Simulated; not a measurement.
# Os4Tl2, r2SCAN: a self-consistent calculation at fixed positions

Program: an electronic-structure code (development build), plane waves with its own PAW datasets. The cell is a known structure type with other elements put in, then strained and with its atoms displaced. It was generated, and needn't be a real material.

## Input

Lengths are in Å, energies in eV and positions fractional. Keys for the starting density, mixing and convergence are left out.

```yaml
crystal:
  lattice:
    - [0.092642, 4.12968, 3.744299]
    - [4.132582, -0.030331, 3.867272]
    - [4.02399, 4.14406, 0.078262]
  atoms:
    - { symbol: Os, position: [0.620396, 0.613613, 0.620596] }
    - { symbol: Os, position: [0.145592, 0.604851, 0.607053] }
    - { symbol: Os, position: [0.623018, 0.612347, 0.11147] }
    - { symbol: Os, position: [0.62465, 0.155609, 0.621459] }
    - { symbol: Tl, position: [0.960855, 0.032015, 0.992711] }
    - { symbol: Tl, position: [0.247599, 0.25333, 0.269336] }
kpoints:
  mp_grid: { grid: [4, 4, 4], shift: [0.0, 0.0, 0.0] }
magnetization:
  spin_polarized: false
scf:
  occupations: { method: fermi_dirac }
  lower_state_search: "off"
hamiltonian:
  pseudopotentials: { kind: paw }
  xc: r2scan
basis:
  ecutwfc: 500
```

## Result

- Free energy: -68499.4056 eV per cell, -11416.5676 eV per atom (its zero depends on the PAW datasets)
- Energy extrapolated to zero smearing: -68499.2524 eV per cell
- Valence electrons: 90
- k-points at the start of the run: 36
- Spin: not polarised

Electrons near each atom are the smooth valence density's integral over a sphere (radii in Å: Os 1.40, Tl 1.40). The spheres may overlap, only waves up to 11 Å⁻¹ are summed, and the values aren't ionic charges.

| Atom | Electrons |
|---|---|
| Os 1 | 14.61 |
| Os 2 | 14.64 |
| Os 3 | 14.62 |
| Os 4 | 14.61 |
| Tl 5 | 11.21 |
| Tl 6 | 11.23 |

Long-wave Fourier components of the smooth valence density, as its integral over the cell times exp(-iG·r), in electrons:

| h k l | d, Å | Re | Im |
|---|---|---|---|
| 0 1 0 | 4.693 | -12.5 | 1.85 |
| 1 1 1 | 4.646 | -6.54 | -6.73 |
| 0 0 1 | 4.517 | -9.57 | 7.56 |
| 1 0 0 | 4.493 | -9.47 | 8.62 |
| 1 0 1 | 4.152 | -0.31 | 3.52 |
| 0 1 1 | 4.028 | 3.95 | -0.04 |
| 1 1 0 | 3.763 | 4.28 | 0.32 |
| 1 -1 0 | 2.896 | 13.1 | 2.64 |
| 1 1 2 | 2.886 | 13.1 | -3.70 |
| 1 2 1 | 2.823 | 12.9 | 3.83 |
| 0 1 -1 | 2.804 | 12.8 | 1.51 |
| 2 1 1 | 2.773 | 12.1 | 0.45 |
| 1 0 -1 | 2.682 | 12.1 | 4.41 |
| 1 -1 1 | 2.496 | 15.1 | -12.3 |

This state isn't known to be the ground state.
